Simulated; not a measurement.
# SbO2La2, PBE: a self-consistent calculation at fixed positions

Program: an electronic-structure code (development build), plane waves with its own PAW datasets. The cell is a known structure type with other elements put in, then strained and with its atoms displaced. It was generated, and needn't be a real material.

## Input

Lengths are in Å, energies in eV and positions fractional. Keys for the starting density, mixing and convergence are left out.

```yaml
crystal:
  lattice:
    - [-0.063011, 4.125556, -0.062128]
    - [3.98052, -0.063011, 0.034035]
    - [1.900656, 2.137325, -6.690149]
  atoms:
    - { symbol: Sb, position: [0.048215, 0.005616, 0.982084] }
    - { symbol: O, position: [0.270971, 0.730243, 0.469536] }
    - { symbol: O, position: [0.796829, 0.244906, 0.487084] }
    - { symbol: La, position: [0.33837, 0.287539, 0.345457] }
    - { symbol: La, position: [0.647647, 0.646553, 0.645004] }
kpoints:
  mp_grid: { grid: [5, 5, 3], shift: [0.0, 0.0, 0.0] }
magnetization:
  spin_polarized: false
scf:
  occupations: { method: fermi_dirac }
  lower_state_search: "off"
hamiltonian:
  pseudopotentials: { kind: paw }
  xc: pbe
basis:
  ecutwfc: 420
```

## Result

- Free energy: -20126.7009 eV per cell, -4025.3402 eV per atom (its zero depends on the PAW datasets)
- Energy extrapolated to zero smearing: -20126.6764 eV per cell
- Valence electrons: 49
- k-points at the start of the run: 38
- Spin: not polarised

Electrons near each atom are the smooth valence density's integral over a sphere (radii in Å: Sb 1.40, O 0.95, La 1.40). The spheres may overlap, only waves up to 11 Å⁻¹ are summed, and the values aren't ionic charges.

| Atom | Electrons |
|---|---|
| Sb 1 | 13.04 |
| O 2 | 5.84 |
| O 3 | 5.82 |
| La 4 | 8.61 |
| La 5 | 8.42 |

Long-wave Fourier components of the smooth valence density, as its integral over the cell times exp(-iG·r), in electrons:

| h k l | d, Å | Re | Im |
|---|---|---|---|
| 0 0 1 | 6.673 | -8.28 | -0.38 |
| 1 0 1 | 3.973 | 5.32 | -2.22 |
| 1 0 0 | 3.905 | 4.52 | -3.73 |
| 0 1 0 | 3.830 | 5.42 | -1.47 |
| 0 1 1 | 3.796 | 6.33 | -0.19 |
| 0 0 2 | 3.337 | 15.7 | 4.59 |
| 1 0 2 | 3.071 | 18.9 | 0.25 |
| 0 1 -1 | 2.990 | 16.5 | 0.10 |
| 1 0 -1 | 2.979 | 15.8 | -3.36 |
| 0 1 2 | 2.942 | 14.7 | 3.23 |
| 1 -1 0 | 2.908 | 7.28 | -0.97 |
| 1 1 1 | 2.820 | 6.54 | 0.11 |
| 1 -1 1 | 2.699 | 11.6 | -1.93 |
| 1 -1 -1 | 2.634 | 12.0 | -5.77 |

This state isn't known to be the ground state.
